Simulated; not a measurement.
# B3W2, r2SCAN: a self-consistent calculation at fixed positions

Program: an electronic-structure code (development build), plane waves with its own PAW datasets. The cell is a known structure type with other elements put in, then strained and with its atoms displaced. It was generated, and needn't be a real material.

## Input

Lengths are in Å, energies in eV and positions fractional. Keys for the starting density, mixing and convergence are left out.

```yaml
crystal:
  lattice:
    - [-0.015812, -0.02862, 3.136349]
    - [3.457217, -2.196044, 1.571126]
    - [3.455723, 2.169217, -1.606337]
  atoms:
    - { symbol: B, position: [0.007565, 0.993107, 0.004849] }
    - { symbol: W, position: [0.49984, 0.706773, 0.693336] }
    - { symbol: W, position: [0.498406, 0.293926, 0.294231] }
    - { symbol: B, position: [0.797627, 0.696292, 0.294214] }
    - { symbol: B, position: [0.209894, 0.299109, 0.70275] }
kpoints:
  mp_grid: { grid: [7, 5, 5], shift: [0.0, 0.5, 0.0] }
magnetization:
  spin_polarized: false
scf:
  occupations: { method: gaussian, width: 0.0114 }
  lower_state_search: "off"
hamiltonian:
  pseudopotentials: { kind: paw }
  xc: r2scan
basis:
  ecutwfc: 500
```

## Result

- Free energy: -21263.7056 eV per cell, -4252.7411 eV per atom (its zero depends on the PAW datasets)
- Energy extrapolated to zero smearing: -21263.7056 eV per cell
- Valence electrons: 37
- k-points at the start of the run: 88
- Spin: not polarised

Electrons near each atom are the smooth valence density's integral over a sphere (radii in Å: B 1.15, W 1.40). The spheres may overlap, only waves up to 11 Å⁻¹ are summed, and the values aren't ionic charges.

| Atom | Electrons |
|---|---|
| B 1 | 2.88 |
| W 2 | 13.03 |
| W 3 | 13.02 |
| B 4 | 3.45 |
| B 5 | 3.42 |

Long-wave Fourier components of the smooth valence density, as its integral over the cell times exp(-iG·r), in electrons:

| h k l | d, Å | Re | Im |
|---|---|---|---|
| 0 1 0 | 3.687 | -4.32 | 0.07 |
| 0 0 1 | 3.660 | -4.91 | -0.28 |
| 0 1 1 | 3.456 | -9.21 | -0.43 |
| 1 0 -1 | 2.867 | 3.06 | -0.08 |
| 1 1 0 | 2.845 | 2.33 | 0.03 |
| 1 1 -1 | 2.564 | -10.4 | 0.45 |
| 1 0 0 | 2.519 | -10.2 | -0.13 |
| 0 1 -1 | 2.168 | 8.54 | -0.34 |
| 1 0 -2 | 2.063 | 7.52 | -0.49 |
| 1 2 0 | 2.055 | 8.01 | 0.03 |
| 1 -1 -1 | 2.048 | 7.62 | -0.26 |
| 0 2 1 | 2.042 | 6.22 | 0.23 |
| 0 1 2 | 2.028 | 6.44 | 0.45 |
| 1 1 1 | 2.023 | 7.35 | 0.27 |

This state isn't known to be the ground state.
